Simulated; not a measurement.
# S4Cr2K2, r2SCAN +U: a self-consistent calculation at fixed positions

Program: an electronic-structure code (development build), plane waves with its own PAW datasets. The cell is a known structure type with other elements put in, at an estimated volume. It was generated, and needn't be a real material.

## Input

Lengths are in Å, energies in eV and positions fractional. Keys for the starting density, mixing and convergence are left out.

```yaml
crystal:
  lattice:
    - [3.58490932, 5.7358545, 0.0]
    - [3.58490932, -5.7358545, 0.0]
    - [2.10161142, 0.0, -5.07373946]
  atoms:
    - { symbol: S, position: [0.306, 0.084, 0.9] }
    - { symbol: S, position: [0.916, 0.694, 0.6] }
    - { symbol: S, position: [0.694, 0.916, 0.1] }
    - { symbol: S, position: [0.084, 0.306, 0.4] }
    - { symbol: Cr, position: [0.992, 0.008, 0.75] }
    - { symbol: Cr, position: [0.008, 0.992, 0.25] }
    - { symbol: K, position: [0.355, 0.645, 0.75] }
    - { symbol: K, position: [0.645, 0.355, 0.25] }
kpoints:
  mp_grid: { grid: [3, 3, 4], shift: [0.5, 0.5, 0.0] }
magnetization:
  spin_polarized: true
scf:
  occupations: { method: fermi_dirac }
hamiltonian:
  pseudopotentials: { kind: paw }
  xc: r2scan
  hubbard:
    projectors: all-electron-ortho-atomic
    sites: [{ species: Cr, l: d, u_eff: 5.7 }]
basis:
  ecutwfc: 500
```

## Result

- Free energy: -13475.3118 eV per cell, -1684.4140 eV per atom (its zero depends on the PAW datasets)
- Energy extrapolated to zero smearing: -13475.2644 eV per cell
- Valence electrons: 70
- k-points at the start of the run: 14
- Spin: collinear
- Total spin moment of the cell: about 6.0 μB

Electrons near each atom are the smooth valence density's integral over a sphere (radii in Å: S 1.32, Cr 1.40, K 1.40). The spheres may overlap, only waves up to 11 Å⁻¹ are summed, and the values aren't ionic charges. The spin moments are the program's own, from other spheres that don't overlap.

| Atom | Electrons | Spin moment, μB |
|---|---|---|
| S 1 | 5.40 | -0.32 |
| S 2 | 5.40 | -0.32 |
| S 3 | 5.40 | -0.32 |
| S 4 | 5.40 | -0.32 |
| Cr 5 | 13.62 | 3.25 |
| Cr 6 | 13.62 | 3.25 |
| K 7 | 7.80 | 0.00 |
| K 8 | 7.80 | 0.00 |

Long-wave Fourier components of the smooth valence density, as the integral over the cell of the density times exp(-iG·r), in electrons:

| h k l | d, Å | Re | Im |
|---|---|---|---|
| 0 1 0 | 5.736 | 20.5 | 0.00 |
| 1 0 0 | 5.736 | 20.5 | 0.00 |
| 1 -1 0 | 5.736 | 24.2 | 0.00 |
| 0 1 1 | 4.639 | -3.09 | 0.00 |
| 1 0 1 | 4.639 | 3.09 | 0.00 |
| 1 -1 1 | 3.800 | -5.26 | 0.00 |
| 1 -1 -1 | 3.800 | 5.26 | 0.00 |
| 1 1 0 | 3.312 | 21.4 | 0.00 |
| 1 -2 0 | 3.312 | 27.4 | 0.00 |
| 2 -1 0 | 3.312 | 27.4 | 0.00 |
| 0 1 -1 | 3.297 | 15.3 | 0.00 |
| 1 0 -1 | 3.297 | -15.3 | 0.00 |
| 1 -2 -1 | 3.054 | 4.13 | 0.00 |
| 2 -1 1 | 3.054 | -4.13 | 0.00 |

This state isn't known to be the ground state.
